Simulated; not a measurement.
# B2N3W3Ru2, PBE: a self-consistent calculation at fixed positions

Program: an electronic-structure code (development build), plane waves with its own PAW datasets. The cell is a known structure type with other elements put in, then strained and with its atoms displaced. It was generated, and needn't be a real material.

## Input

Lengths are in Å, energies in eV and positions fractional. Keys for the starting density, mixing and convergence are left out.

```yaml
crystal:
  lattice:
    - [-0.030367, 3.209081, -0.123486]
    - [3.210338, -0.030367, -0.064117]
    - [1.771532, 1.939004, -9.203855]
  atoms:
    - { symbol: B, position: [0.194996, 0.20198, 0.606798] }
    - { symbol: B, position: [0.800713, 0.799851, 0.39539] }
    - { symbol: "N", position: [0.112674, 0.110897, 0.772633] }
    - { symbol: "N", position: [0.885994, 0.888615, 0.228358] }
    - { symbol: W, position: [0.375879, 0.370977, 0.253508] }
    - { symbol: W, position: [0.637131, 0.628851, 0.744286] }
    - { symbol: "N", position: [0.503295, 0.503989, 0.995905] }
    - { symbol: W, position: [0.984179, 0.989822, 0.003267] }
    - { symbol: Ru, position: [0.243977, 0.749257, 0.501996] }
    - { symbol: Ru, position: [0.747285, 0.236953, 0.502074] }
kpoints:
  mp_grid: { grid: [6, 6, 2], shift: [0.5, 0.5, 0.0] }
magnetization:
  spin_polarized: false
scf:
  occupations: { method: gaussian, width: 0.0219 }
  lower_state_search: "off"
hamiltonian:
  pseudopotentials: { kind: paw }
  xc: pbe
basis:
  ecutwfc: 420
```

## Result

- Free energy: -44362.2746 eV per cell, -4436.2275 eV per atom (its zero depends on the PAW datasets)
- Energy extrapolated to zero smearing: -44362.2736 eV per cell
- Valence electrons: 95
- k-points at the start of the run: 36
- Spin: not polarised

Electrons near each atom are the smooth valence density's integral over a sphere (radii in Å: B 1.15, N 1.02, W 1.40, Ru 1.40). The spheres may overlap, only waves up to 11 Å⁻¹ are summed, and the values aren't ionic charges.

| Atom | Electrons |
|---|---|
| B 1 | 5.20 |
| B 2 | 5.07 |
| N 3 | 5.20 |
| N 4 | 5.20 |
| W 5 | 12.58 |
| W 6 | 12.63 |
| N 7 | 4.91 |
| W 8 | 12.60 |
| Ru 9 | 17.80 |
| Ru 10 | 17.79 |

Long-wave Fourier components of the smooth valence density, as its integral over the cell times exp(-iG·r), in electrons:

| h k l | d, Å | Re | Im |
|---|---|---|---|
| 0 0 1 | 9.084 | -16.3 | 0.26 |
| 0 0 2 | 4.542 | 12.5 | -1.13 |
| 1 0 1 | 3.195 | -0.76 | 1.02 |
| 0 1 1 | 3.181 | -1.20 | 0.23 |
| 0 1 0 | 3.137 | 0.62 | 0.62 |
| 1 0 0 | 3.112 | 0.17 | 1.32 |
| 0 0 3 | 3.028 | -9.18 | 0.59 |
| 1 0 2 | 2.925 | 8.38 | 0.05 |
| 0 1 2 | 2.884 | 8.74 | 0.31 |
| 0 1 -1 | 2.788 | 7.35 | 0.62 |
| 1 0 -1 | 2.744 | 7.64 | 0.39 |
| 1 0 3 | 2.500 | 7.47 | -0.09 |
| 0 1 3 | 2.455 | 6.71 | 0.00 |
| 0 1 -2 | 2.357 | 6.97 | 0.70 |

This state isn't known to be the ground state.
